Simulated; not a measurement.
# Al2Y4, r2SCAN: a self-consistent calculation at fixed positions

Program: an electronic-structure code (development build), plane waves with its own PAW datasets. The cell is a slab in vacuum. It was generated, and needn't be a real material.

## Input

Lengths are in Å, energies in eV and positions fractional. Keys for the starting density, mixing and convergence are left out.

```yaml
crystal:
  lattice:
    - [6.06074, 0.0, 0.0]
    - [-1.638479, -5.801108, 0.0]
    - [0.0, 0.0, 19.99224837]
  atoms:
    - { symbol: Al, position: [0.36072, 0.696141, 0.5572278] }
    - { symbol: Al, position: [0.128837, 0.887992, 0.4454369] }
    - { symbol: "Y", position: [0.775043, 0.566331, 0.54572666] }
    - { symbol: "Y", position: [0.190948, 0.148988, 0.57483521] }
    - { symbol: "Y", position: [0.647918, 0.007872, 0.45227463] }
    - { symbol: "Y", position: [0.246482, 0.434327, 0.42516479] }
kpoints:
  mp_grid: { grid: [3, 3, 1], shift: [0.0, 0.5, 0.0] }
magnetization:
  spin_polarized: false
scf:
  occupations: { method: methfessel_paxton, width: 0.2097 }
  lower_state_search: "off"
hamiltonian:
  pseudopotentials: { kind: paw }
  xc: r2scan
efield:
  axis: 3
  dipole_correction: true
basis:
  ecutwfc: 500
```

## Result

- Free energy: -16516.4875 eV per cell, -2752.7479 eV per atom (its zero depends on the PAW datasets)
- Energy extrapolated to zero smearing: -16516.4841 eV per cell
- Valence electrons: 50
- k-points at the start of the run: 5
- Spin: not polarised

Electrons near each atom are the smooth valence density's integral over a sphere (radii in Å: Al 1.40, Y 1.40). The spheres may overlap, only waves up to 11 Å⁻¹ are summed, and the values aren't ionic charges.

| Atom | Electrons |
|---|---|
| Al 1 | 1.99 |
| Al 2 | 1.99 |
| Y 3 | 8.76 |
| Y 4 | 8.74 |
| Y 5 | 8.75 |
| Y 6 | 8.74 |

Long-wave Fourier components of the smooth valence density, as its integral over the cell times exp(-iG·r), in electrons:

| h k l | d, Å | Re | Im |
|---|---|---|---|
| 0 0 1 | 19.992 | -45.3 | -0.09 |
| 0 0 2 | 9.996 | 32.9 | 0.15 |
| 0 0 3 | 6.664 | -17.2 | -0.17 |
| 1 0 0 | 5.833 | -0.49 | -4.25 |
| 0 1 0 | 5.801 | -1.14 | -3.79 |
| 1 0 1 | 5.599 | 0.08 | 4.96 |
| 1 0 -1 | 5.599 | 1.19 | 0.74 |
| 0 1 1 | 5.571 | 1.18 | 3.41 |
| 0 1 -1 | 5.571 | 0.75 | 2.85 |
| 1 0 2 | 5.038 | 0.02 | -3.14 |
| 1 0 -2 | 5.038 | -2.01 | 4.59 |
| 0 1 2 | 5.017 | -0.76 | -1.35 |
| 0 1 -2 | 5.017 | -0.24 | -1.33 |
| 0 0 4 | 4.998 | 2.53 | 0.15 |

This state isn't known to be the ground state.
